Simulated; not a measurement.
# Li2Ni2O4KSmS2, PBE: a self-consistent calculation at fixed positions

Program: an electronic-structure code (development build), plane waves with its own PAW datasets. The cell is a stack of two films. It was generated, and needn't be a real material.

## Input

Lengths are in Å, energies in eV and positions fractional. Keys for the starting density, mixing and convergence are left out.

```yaml
crystal:
  lattice:
    - [3.377253, 0.002522, 0.006438]
    - [1.686441, -2.986783, 0.036585]
    - [0.031336, -0.187531, 16.669441]
  atoms:
    - { symbol: Li, position: [0.064501, 0.56548, 0.160508] }
    - { symbol: Li, position: [0.743981, 0.229996, 0.336676] }
    - { symbol: Ni, position: [0.741939, 0.23427, 0.067641] }
    - { symbol: Ni, position: [0.475373, 0.913061, 0.250325] }
    - { symbol: O, position: [0.448926, 0.926279, 0.1118] }
    - { symbol: O, position: [0.076728, 0.582146, 0.289456] }
    - { symbol: O, position: [0.040639, 0.560833, 0.024846] }
    - { symbol: O, position: [0.724747, 0.255995, 0.202275] }
    - { symbol: K, position: [0.277326, 0.78179, 0.609168] }
    - { symbol: Sm, position: [0.689893, 0.032482, 0.914635] }
    - { symbol: S, position: [0.681133, 0.026537, 0.434198] }
    - { symbol: S, position: [0.946999, 0.443869, 0.810015] }
kpoints:
  mp_grid: { grid: [6, 6, 1], shift: [0.5, 0.5, 0.0] }
magnetization:
  spin_polarized: false
scf:
  occupations: { method: fermi_dirac }
  lower_state_search: "off"
hamiltonian:
  pseudopotentials: { kind: paw }
  xc: pbe
basis:
  ecutwfc: 420
```

## Result

- Free energy: -25938.0973 eV per cell, -2161.5081 eV per atom (its zero depends on the PAW datasets)
- Energy extrapolated to zero smearing: -25937.6420 eV per cell
- Valence electrons: 103
- k-points at the start of the run: 18
- Spin: not polarised

Electrons near each atom are the smooth valence density's integral over a sphere (radii in Å: Li 1.40, Ni 1.38, O 0.95, K 1.40, Sm 1.40, S 1.32). The spheres may overlap, only waves up to 11 Å⁻¹ are summed, and the values aren't ionic charges.

| Atom | Electrons |
|---|---|
| Li 1 | 3.98 |
| Li 2 | 4.13 |
| Ni 3 | 17.95 |
| Ni 4 | 17.98 |
| O 5 | 5.60 |
| O 6 | 5.60 |
| O 7 | 5.60 |
| O 8 | 5.60 |
| K 9 | 7.84 |
| Sm 10 | 13.98 |
| S 11 | 5.10 |
| S 12 | 5.41 |

Long-wave Fourier components of the smooth valence density, as its integral over the cell times exp(-iG·r), in electrons:

| h k l | d, Å | Re | Im |
|---|---|---|---|
| 0 0 1 | 16.666 | 30.4 | -29.8 |
| 0 0 2 | 8.333 | -3.47 | -8.23 |
| 0 0 3 | 5.555 | 3.13 | 13.0 |
| 0 0 4 | 4.167 | 2.81 | -12.7 |
| 0 0 5 | 3.333 | -7.48 | -26.8 |
| 0 1 0 | 2.987 | 16.7 | -4.35 |
| 0 1 1 | 2.952 | 1.58 | -21.9 |
| 1 0 0 | 2.942 | -11.6 | 18.5 |
| 1 1 0 | 2.938 | -0.60 | 6.27 |
| 0 1 -1 | 2.929 | 4.81 | -7.56 |
| 1 0 -1 | 2.901 | -4.60 | 7.63 |
| 1 1 1 | 2.901 | -3.03 | 13.1 |
| 1 0 1 | 2.893 | 4.70 | 30.5 |
| 1 1 -1 | 2.886 | 6.11 | 2.04 |

This state isn't known to be the ground state.
